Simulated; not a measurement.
# Ni2N3Si2ZnLi, a composed functional: a self-consistent calculation at fixed positions

Program: an electronic-structure code (development build), plane waves with its own PAW datasets. The cell is a stack of two films. It was generated, and needn't be a real material.

## Input

Lengths are in Å, energies in eV and positions fractional. Keys for the starting density, mixing and convergence are left out.

```yaml
crystal:
  lattice:
    - [3.501945, -0.006914, 0.00963]
    - [0.854353, -3.406667, -0.000559]
    - [0.029556, 0.009173, 10.93094]
  atoms:
    - { symbol: Ni, position: [0.007261, 0.188853, 0.118613], spin: 0.41 }
    - { symbol: Ni, position: [0.98811, 0.693637, 0.479179], spin: 0.41 }
    - { symbol: "N", position: [0.498277, 0.203182, 0.123364], spin: 0.6 }
    - { symbol: "N", position: [0.491601, 0.719282, 0.481665], spin: 0.6 }
    - { symbol: Si, position: [0.515469, 0.689918, 0.237482], spin: 0.6 }
    - { symbol: Si, position: [0.50116, 0.194645, 0.606367], spin: 0.6 }
    - { symbol: "N", position: [0.652043, 0.387266, 0.864664], spin: 0.6 }
    - { symbol: Zn, position: [0.31929, 0.066457, 0.811765], spin: 0.6 }
    - { symbol: Li, position: [0.992314, 0.707221, 0.92096], spin: 0.6 }
kpoints:
  mp_grid: { grid: [5, 5, 2], shift: [0.0, 0.0, 0.5] }
magnetization:
  spin_polarized: true
scf:
  occupations: { method: methfessel_paxton, width: 0.0118 }
  lower_state_search: "off"
hamiltonian:
  pseudopotentials: { kind: paw }
  xc: { exchange: r2scan, correlation: pbe }
basis:
  ecutwfc: 500
```

## Result

- Free energy: -17646.4511 eV per cell, -1960.7168 eV per atom (its zero depends on the PAW datasets)
- Valence electrons: 74
- Spin: collinear
- Total spin moment of the cell: about 1.9 μB

Electrons near each atom are the smooth valence density's integral over a sphere (radii in Å: Ni 1.38, N 1.02, Si 1.40, Zn 1.40, Li 1.40). The spheres may overlap, only waves up to 11 Å⁻¹ are summed, and the values aren't ionic charges. The spin moments are the program's own, from other spheres that don't overlap.

| Atom | Electrons | Spin moment, μB |
|---|---|---|
| Ni 1 | 18.52 | 0.46 |
| Ni 2 | 18.46 | 0.52 |
| N 3 | 5.01 | 0.16 |
| N 4 | 4.98 | 0.18 |
| Si 5 | 3.04 | 0.03 |
| Si 6 | 3.07 | 0.01 |
| N 7 | 4.65 | 0.37 |
| Zn 8 | 11.49 | 0.01 |
| Li 9 | 3.15 | 0.00 |

Long-wave Fourier components of the smooth valence density, as its integral over the cell times exp(-iG·r), in electrons:

| h k l | d, Å | Re | Im |
|---|---|---|---|
| 0 0 1 | 10.931 | 1.70 | -3.76 |
| 0 0 2 | 5.465 | 12.7 | -4.53 |
| 0 0 3 | 3.644 | -40.1 | -17.8 |
| 0 1 0 | 3.405 | 5.51 | -4.04 |
| 1 0 0 | 3.395 | 14.7 | -4.57 |
| 0 1 -1 | 3.252 | 13.5 | -31.2 |
| 0 1 1 | 3.249 | 7.41 | -26.8 |
| 1 0 1 | 3.248 | 1.88 | -14.4 |
| 1 0 -1 | 3.237 | -7.73 | 9.89 |
| 0 1 -2 | 2.892 | 7.47 | 22.0 |
| 1 0 2 | 2.891 | 16.5 | -3.56 |
| 0 1 2 | 2.888 | -26.7 | 11.6 |
| 1 0 -2 | 2.877 | 13.4 | 15.0 |
| 1 1 0 | 2.767 | -4.98 | -4.94 |

This state isn't known to be the ground state.
